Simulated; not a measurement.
# N2H8F2, r2SCAN: a self-consistent calculation at fixed positions

Program: an electronic-structure code (development build), plane waves with its own PAW datasets. The cell is strained, with displaced atoms. It was generated, and needn't be a real material.

## Input

Lengths are in Å, energies in eV and positions fractional. Keys for the starting density, mixing and convergence are left out.

```yaml
crystal:
  lattice:
    - [4.382552, -0.009249, 0.052502]
    - [-2.199286, 3.798187, -0.038566]
    - [0.084718, -0.022946, 7.072026]
  atoms:
    - { symbol: "N", position: [0.334342, 0.683312, 0.376529] }
    - { symbol: "N", position: [0.668967, 0.338759, 0.872232] }
    - { symbol: H, position: [0.319762, 0.636608, 0.239516] }
    - { symbol: H, position: [0.678384, 0.356822, 0.732396] }
    - { symbol: H, position: [0.435534, 0.548487, 0.419358] }
    - { symbol: H, position: [0.91895, 0.460258, 0.930776] }
    - { symbol: H, position: [0.472375, 0.926539, 0.417037] }
    - { symbol: H, position: [0.52943, 0.443833, 0.917442] }
    - { symbol: H, position: [0.085657, 0.562882, 0.431701] }
    - { symbol: H, position: [0.526323, 0.095892, 0.927725] }
    - { symbol: F, position: [0.313912, 0.652974, 0.997475] }
    - { symbol: F, position: [0.680148, 0.339227, 0.496961] }
kpoints:
  mp_grid: { grid: [5, 5, 3], shift: [0.0, 0.5, 0.0] }
magnetization:
  spin_polarized: false
scf:
  occupations: { method: cold, width: 0.0138 }
  lower_state_search: "off"
hamiltonian:
  pseudopotentials: { kind: paw }
  xc: r2scan
basis:
  ecutwfc: 500
```

## Result

- Free energy: -2521.3881 eV per cell, -210.1157 eV per atom (its zero depends on the PAW datasets)
- Energy extrapolated to zero smearing: -2521.3881 eV per cell
- Valence electrons: 32
- k-points at the start of the run: 38
- Spin: not polarised

Electrons near each atom are the smooth valence density's integral over a sphere (radii in Å: N 1.02, H 0.66, F 0.96). The spheres may overlap, only waves up to 11 Å⁻¹ are summed, and the values aren't ionic charges.

| Atom | Electrons |
|---|---|
| N 1 | 5.90 |
| N 2 | 5.81 |
| H 3 | 1.02 |
| H 4 | 1.00 |
| H 5 | 1.08 |
| H 6 | 0.92 |
| H 7 | 1.05 |
| H 8 | 1.04 |
| H 9 | 0.97 |
| H 10 | 0.97 |
| F 11 | 6.74 |
| F 12 | 6.74 |

Long-wave Fourier components of the smooth valence density, as its integral over the cell times exp(-iG·r), in electrons:

| h k l | d, Å | Re | Im |
|---|---|---|---|
| 0 0 1 | 7.070 | -0.10 | 0.04 |
| 1 -1 0 | 3.801 | -12.9 | -0.27 |
| 0 1 0 | 3.793 | -12.8 | 0.08 |
| 1 0 0 | 3.788 | -11.0 | -0.19 |
| 0 0 2 | 3.535 | 12.9 | 11.0 |
| 1 -1 1 | 3.382 | 6.56 | 4.65 |
| 1 0 1 | 3.363 | -5.82 | -5.15 |
| 0 1 -1 | 3.352 | -6.67 | 4.37 |
| 0 1 1 | 3.334 | 5.57 | 3.60 |
| 1 -1 -1 | 3.315 | -5.58 | 3.99 |
| 1 0 -1 | 3.315 | 6.28 | -5.18 |
| 1 -1 2 | 2.620 | -5.50 | -4.17 |
| 1 0 2 | 2.607 | -4.09 | -4.43 |
| 0 1 -2 | 2.595 | -5.36 | 3.83 |

This state isn't known to be the ground state.
